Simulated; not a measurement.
# O4Na2Mn2, PBE with spin-orbit coupling: a self-consistent calculation at fixed positions

Program: an electronic-structure code (development build), plane waves with its own PAW datasets. The cell is strained, with displaced atoms. It was generated, and needn't be a real material.

## Input

Lengths are in Å, energies in eV and positions fractional. Keys for the starting density, mixing and convergence are left out.

```yaml
crystal:
  lattice:
    - [2.913221, 0.011886, -0.00405]
    - [0.026349, 6.370315, 0.02158]
    - [-0.006779, 0.016292, 4.875216]
  atoms:
    - { symbol: O, position: [0.175966, 0.189152, 0.7302] }
    - { symbol: O, position: [0.845335, 0.827786, 0.209764] }
    - { symbol: Na, position: [0.294381, 0.154513, 0.271297] }
    - { symbol: Na, position: [0.764992, 0.85492, 0.788293] }
    - { symbol: O, position: [0.202209, 0.585143, 0.741921] }
    - { symbol: O, position: [0.707139, 0.398926, 0.269733] }
    - { symbol: Mn, position: [0.264656, 0.621324, 0.260578], spin: 4.5, spin_axis: [-0.00139, 0.00334, 0.99999] }
    - { symbol: Mn, position: [0.779541, 0.367053, 0.788482], spin: -4.5, spin_axis: [-0.00139, 0.00334, 0.99999] }
kpoints:
  mp_grid: { grid: [6, 3, 4], shift: [0.0, 0.0, 0.5] }
magnetization:
  noncollinear: true
  spin_orbit: true
scf:
  occupations: { method: fermi_dirac }
hamiltonian:
  pseudopotentials: { kind: paw_fr }
  xc: pbe
basis:
  ecutwfc: 420
```

## Result

- Free energy: -13042.4496 eV per cell, -1630.3062 eV per atom (its zero depends on the PAW datasets)
- Energy extrapolated to zero smearing: -13042.4447 eV per cell
- Valence electrons: 72
- k-points at the start of the run: 72
- Spin: spinor wavefunctions
- Total spin moment of the cell: about (0.0, 0.0, 0.0) μB

Electrons near each atom are the smooth valence density's integral over a sphere (radii in Å: O 0.95, Na 1.40, Mn 1.40). The spheres may overlap, only waves up to 11 Å⁻¹ are summed, and the values aren't ionic charges. The spin moments are the program's own, under a smooth weight round each atom that overlaps its neighbours', so an atom can show some of a neighbour's spin and they needn't add up to the total.

| Atom | Electrons | Spin moment (x, y, z), μB |
|---|---|---|
| O 1 | 5.81 | -0.03, -0.03, -0.64 |
| O 2 | 5.69 | 0.02, 0.01, 0.39 |
| Na 3 | 8.71 | 0.00, 0.00, -0.01 |
| Na 4 | 8.64 | 0.00, 0.00, 0.00 |
| O 5 | 5.67 | -0.01, -0.01, -0.19 |
| O 6 | 5.69 | 0.01, 0.01, 0.15 |
| Mn 7 | 14.86 | 0.17, 0.13, 3.35 |
| Mn 8 | 15.51 | -0.16, -0.12, -3.24 |

Long-wave Fourier components of the smooth valence density, as the integral over the cell of the density times exp(-iG·r), in electrons:

| h k l | d, Å | Re | Im |
|---|---|---|---|
| 0 1 0 | 6.370 | -13.9 | -1.70 |
| 0 0 1 | 4.875 | 2.75 | -0.35 |
| 0 1 1 | 3.884 | 8.59 | 1.89 |
| 0 1 -1 | 3.859 | -7.94 | 1.28 |
| 0 2 0 | 3.185 | -7.19 | 1.24 |
| 1 0 0 | 2.913 | 4.47 | -0.13 |
| 0 2 1 | 2.675 | -17.5 | 5.50 |
| 0 2 -1 | 2.658 | 15.9 | 6.65 |
| 1 1 0 | 2.658 | 1.88 | 3.03 |
| 1 -1 0 | 2.641 | -0.84 | -0.23 |
| 1 0 -1 | 2.504 | 16.7 | -0.59 |
| 1 0 1 | 2.498 | -14.2 | 12.5 |
| 0 0 2 | 2.438 | -42.5 | 7.51 |
| 1 1 1 | 2.334 | 6.70 | -2.41 |

This state isn't known to be the ground state.
